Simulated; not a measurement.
# H4Tl2Fe2, a composed functional: a self-consistent calculation at fixed positions

Program: an electronic-structure code (development build), plane waves with its own PAW datasets. The cell is disordered. It was generated, and needn't be a real material.

## Input

Lengths are in Å, energies in eV and positions fractional. Keys for the starting density, mixing and convergence are left out.

```yaml
crystal:
  lattice:
    - [5.362056, 1.079351, -1.952578]
    - [0.246122, 4.918474, 0.753665]
    - [1.072047, -0.676719, 4.385111]
  atoms:
    - { symbol: H, position: [0.940808, 0.053282, 0.717095] }
    - { symbol: H, position: [0.708924, 0.002916, 0.828657] }
    - { symbol: Tl, position: [0.016536, 0.89419, 0.230976] }
    - { symbol: Tl, position: [0.388932, 0.257248, 0.507374] }
    - { symbol: Fe, position: [0.487111, 0.650422, 0.022737] }
    - { symbol: Fe, position: [0.911888, 0.513602, 0.709935] }
    - { symbol: H, position: [0.483964, 0.747288, 0.534168] }
    - { symbol: H, position: [0.742766, 0.258729, 0.000216] }
kpoints:
  mp_grid: { grid: [3, 4, 4], shift: [0.5, 0.5, 0.0] }
magnetization:
  spin_polarized: false
scf:
  occupations: { method: fermi_dirac }
  lower_state_search: "off"
hamiltonian:
  pseudopotentials: { kind: paw }
  xc: { exchange: { slater: 0.73, b88: 0.27 }, correlation: pbesol }
basis:
  ecutwfc: 420
```

## Result

- Free energy: -31265.0276 eV per cell, -3908.1284 eV per atom (its zero depends on the PAW datasets)
- Energy extrapolated to zero smearing: -31264.7631 eV per cell
- Valence electrons: 62
- k-points at the start of the run: 24
- Spin: not polarised

Electrons near each atom are the smooth valence density's integral over a sphere (radii in Å: H 0.66, Tl 1.40, Fe 1.40). The spheres may overlap, only waves up to 11 Å⁻¹ are summed, and the values aren't ionic charges.

| Atom | Electrons |
|---|---|
| H 1 | 0.48 |
| H 2 | 0.48 |
| Tl 3 | 11.21 |
| Tl 4 | 11.18 |
| Fe 5 | 14.95 |
| Fe 6 | 14.94 |
| H 7 | 0.48 |
| H 8 | 0.49 |

Long-wave Fourier components of the smooth valence density, as its integral over the cell times exp(-iG·r), in electrons:

| h k l | d, Å | Re | Im |
|---|---|---|---|
| 1 0 0 | 5.660 | 0.01 | 0.38 |
| 0 1 0 | 4.899 | -13.1 | 8.33 |
| 0 0 1 | 4.521 | 1.89 | 3.81 |
| 1 1 0 | 4.089 | 0.39 | -4.02 |
| 1 0 -1 | 3.797 | 0.80 | -0.18 |
| 1 -1 0 | 3.411 | 7.07 | -6.37 |
| 0 1 1 | 3.382 | 2.71 | 0.90 |
| 1 0 1 | 3.317 | -14.8 | 7.37 |
| 0 1 -1 | 3.265 | -8.20 | 31.2 |
| 1 1 -1 | 3.144 | 8.53 | 5.07 |
| 1 1 1 | 2.932 | 21.4 | -27.3 |
| 1 -1 -1 | 2.876 | 0.90 | 28.4 |
| 2 0 0 | 2.830 | 23.0 | 16.7 |
| 2 1 0 | 2.669 | -1.85 | 0.75 |

This state isn't known to be the ground state.
